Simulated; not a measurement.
# IrTe6Ba, PBE: a self-consistent calculation at fixed positions

Program: an electronic-structure code (development build), plane waves with its own PAW datasets. The cell is a known structure type with other elements put in, at an estimated volume. It was generated, and needn't be a real material.

## Input

Lengths are in Å, energies in eV and positions fractional. Keys for the starting density, mixing and convergence are left out.

```yaml
crystal:
  lattice:
    - [4.77708, 2.758054, 3.135674]
    - [-4.77708, 2.758054, 3.135674]
    - [0.0, -5.516095, 3.135674]
  atoms:
    - { symbol: Ir, position: [0.0, 0.0, 0.0] }
    - { symbol: Te, position: [0.2369, 0.3236, 0.9315] }
    - { symbol: Te, position: [0.9315, 0.2369, 0.3236] }
    - { symbol: Te, position: [0.3236, 0.9315, 0.2369] }
    - { symbol: Te, position: [0.7631, 0.6764, 0.0685] }
    - { symbol: Te, position: [0.0685, 0.7631, 0.6764] }
    - { symbol: Te, position: [0.6764, 0.0685, 0.7631] }
    - { symbol: Ba, position: [0.5, 0.5001, 0.5] }
kpoints:
  mp_grid: { grid: [3, 3, 3], shift: [0.0, 0.0, 0.0] }
magnetization:
  spin_polarized: false
scf:
  occupations: { method: cold, width: 0.2525 }
  lower_state_search: "off"
hamiltonian:
  pseudopotentials: { kind: paw }
  xc: pbe
basis:
  ecutwfc: 420
```

## Result

- Free energy: -59765.8213 eV per cell, -7470.7277 eV per atom (its zero depends on the PAW datasets)
- Energy extrapolated to zero smearing: -59765.8246 eV per cell
- Valence electrons: 123
- k-points at the start of the run: 14
- Spin: not polarised

Electrons near each atom are the smooth valence density's integral over a sphere (radii in Å: Ir 1.40, Te 1.40, Ba 1.40). The spheres may overlap, only waves up to 11 Å⁻¹ are summed, and the values aren't ionic charges.

| Atom | Electrons |
|---|---|
| Ir 1 | 16.61 |
| Te 2 | 14.08 |
| Te 3 | 14.08 |
| Te 4 | 14.08 |
| Te 5 | 14.08 |
| Te 6 | 14.08 |
| Te 7 | 14.08 |
| Ba 8 | 7.35 |

Long-wave Fourier components of the smooth valence density, as its integral over the cell times exp(-iG·r), in electrons:

| h k l | d, Å | Re | Im |
|---|---|---|---|
| 0 1 0 | 6.213 | 22.5 | 0.00 |
| 1 0 0 | 6.213 | 22.5 | 0.00 |
| 0 0 1 | 6.213 | 22.5 | 0.00 |
| 0 1 -1 | 4.777 | 13.0 | 0.00 |
| 1 0 -1 | 4.777 | 13.0 | 0.00 |
| 1 -1 0 | 4.777 | 13.0 | 0.00 |
| 1 1 0 | 4.089 | 6.85 | 0.00 |
| 0 1 1 | 4.089 | 6.85 | 0.00 |
| 1 0 1 | 4.089 | 6.85 | 0.00 |
| 1 1 -1 | 3.787 | 26.5 | 0.00 |
| 1 -1 1 | 3.787 | 26.5 | 0.00 |
| 1 -1 -1 | 3.787 | 26.5 | 0.00 |
| 1 1 1 | 3.136 | -51.0 | 0.00 |
| 0 2 0 | 3.106 | -4.24 | 0.00 |

This state isn't known to be the ground state.
